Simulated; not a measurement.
# EuHg2, r2SCAN: a self-consistent calculation at fixed positions

Program: an electronic-structure code (development build), plane waves with its own PAW datasets. The cell matches entry 1524568 of the Crystallography Open Database, at 1.034 times its volume per atom.

## Input

Lengths are in Å, energies in eV and positions fractional. Keys for the starting density, mixing and convergence are left out.

```yaml
crystal:
  lattice:
    - [5.026555, 0.0, 0.0]
    - [-2.513277, 4.353128, 0.0]
    - [0.0, 0.0, 3.74716]
  atoms:
    - { symbol: Eu, position: [0.0, 0.0, 0.0] }
    - { symbol: Hg, position: [0.3333, 0.6667, 0.5] }
    - { symbol: Hg, position: [0.6666, 0.3333, 0.5] }
kpoints:
  mp_grid: { grid: [4, 4, 5], shift: [0.0, 0.0, 0.0] }
magnetization:
  spin_polarized: false
scf:
  occupations: { method: fermi_dirac }
  lower_state_search: standard
hamiltonian:
  pseudopotentials: { kind: paw }
  xc: r2scan
basis:
  ecutwfc: 500
```

## Result

- Free energy: -36429.9274 eV per cell, -12143.3091 eV per atom (its zero depends on the PAW datasets)
- Energy extrapolated to zero smearing: -36429.8373 eV per cell
- Valence electrons: 57
- k-points at the start of the run: 42 (the crystal's symmetry wasn't imposed)
- Spin: not polarised

Electrons near each atom are the smooth valence density's integral over a sphere (radii in Å: Eu 1.40, Hg 1.40). The spheres may overlap, only waves up to 11 Å⁻¹ are summed, and the values aren't ionic charges.

| Atom | Electrons |
|---|---|
| Eu 1 | 14.64 |
| Hg 2 | 18.64 |
| Hg 3 | 18.64 |

Long-wave Fourier components of the smooth valence density, as its integral over the cell times exp(-iG·r), in electrons:

| h k l | d, Å | Re | Im |
|---|---|---|---|
| 0 1 0 | 4.353 | -3.40 | 0.00 |
| 1 0 0 | 4.353 | -3.40 | -0.01 |
| 1 -1 0 | 4.353 | -3.40 | -0.01 |
| 0 0 1 | 3.747 | -18.0 | 0.00 |
| 0 1 1 | 2.840 | 21.1 | 0.00 |
| 0 1 -1 | 2.840 | 21.1 | 0.00 |
| 1 0 1 | 2.840 | 21.1 | 0.00 |
| 1 0 -1 | 2.840 | 21.1 | 0.00 |
| 1 -1 1 | 2.840 | 21.1 | 0.00 |
| 1 -1 -1 | 2.840 | 21.1 | 0.00 |
| 1 1 0 | 2.513 | 29.0 | 0.01 |
| 1 -2 0 | 2.513 | 29.0 | 0.01 |
| 2 -1 0 | 2.513 | 29.0 | 0.01 |
| 0 2 0 | 2.177 | -1.98 | 0.00 |

This state isn't known to be the ground state.
